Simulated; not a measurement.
# Ru2O4, a composed functional: a self-consistent calculation at fixed positions

Program: an electronic-structure code (development build), plane waves with its own PAW datasets. The cell matches entry 1548818 of the Crystallography Open Database, at 1.020 times its volume per atom.

## Input

Lengths are in Å, energies in eV and positions fractional. Keys for the starting density, mixing and convergence are left out.

```yaml
crystal:
  lattice:
    - [4.52239475, 0.0, 0.0]
    - [0.0, 4.52239475, 0.0]
    - [0.0, 0.0, 3.12769018]
  atoms:
    - { symbol: Ru, position: [0.0, 0.0, 0.0] }
    - { symbol: Ru, position: [0.5, 0.5, 0.5] }
    - { symbol: O, position: [0.3058, 0.3058, 0.0] }
    - { symbol: O, position: [0.1942, 0.8058, 0.5] }
    - { symbol: O, position: [0.6942, 0.6942, 0.0] }
    - { symbol: O, position: [0.8058, 0.1942, 0.5] }
kpoints:
  mp_grid: { grid: [4, 4, 6], shift: [0.5, 0.5, 0.5] }
magnetization:
  spin_polarized: false
scf:
  occupations: { method: fermi_dirac }
  lower_state_search: "off"
hamiltonian:
  pseudopotentials: { kind: paw }
  xc: { exchange: { b88: 0.73, slater: 0.27 }, correlation: vwn5 }
basis:
  ecutwfc: 420
```

## Result

- Free energy: -14068.6742 eV per cell, -2344.7790 eV per atom (its zero depends on the PAW datasets)
- Energy extrapolated to zero smearing: -14068.6063 eV per cell
- Valence electrons: 56
- k-points at the start of the run: 9
- Spin: not polarised

Electrons near each atom are the smooth valence density's integral over a sphere (radii in Å: Ru 1.40, O 0.95). The spheres may overlap, only waves up to 11 Å⁻¹ are summed, and the values aren't ionic charges.

| Atom | Electrons |
|---|---|
| Ru 1 | 15.74 |
| Ru 2 | 15.74 |
| O 3 | 5.74 |
| O 4 | 5.74 |
| O 5 | 5.74 |
| O 6 | 5.74 |

Long-wave Fourier components of the smooth valence density, as its integral over the cell times exp(-iG·r), in electrons:

| h k l | d, Å | Re | Im |
|---|---|---|---|
| 1 1 0 | 3.198 | 22.1 | 0.00 |
| 1 -1 0 | 3.198 | 22.1 | 0.00 |
| 0 1 1 | 2.572 | 10.9 | 0.00 |
| 0 1 -1 | 2.572 | 10.9 | 0.00 |
| 1 0 1 | 2.572 | 10.9 | 0.00 |
| 1 0 -1 | 2.572 | 10.9 | 0.00 |
| 0 2 0 | 2.261 | 3.33 | 0.00 |
| 2 0 0 | 2.261 | 3.33 | 0.00 |
| 1 1 1 | 2.236 | -12.1 | 0.00 |
| 1 1 -1 | 2.236 | -12.1 | 0.00 |
| 1 -1 1 | 2.236 | 12.1 | 0.00 |
| 1 -1 -1 | 2.236 | 12.1 | 0.00 |
| 1 2 0 | 2.022 | 7.51 | 0.00 |
| 1 -2 0 | 2.022 | -7.51 | 0.00 |

This state isn't known to be the ground state.
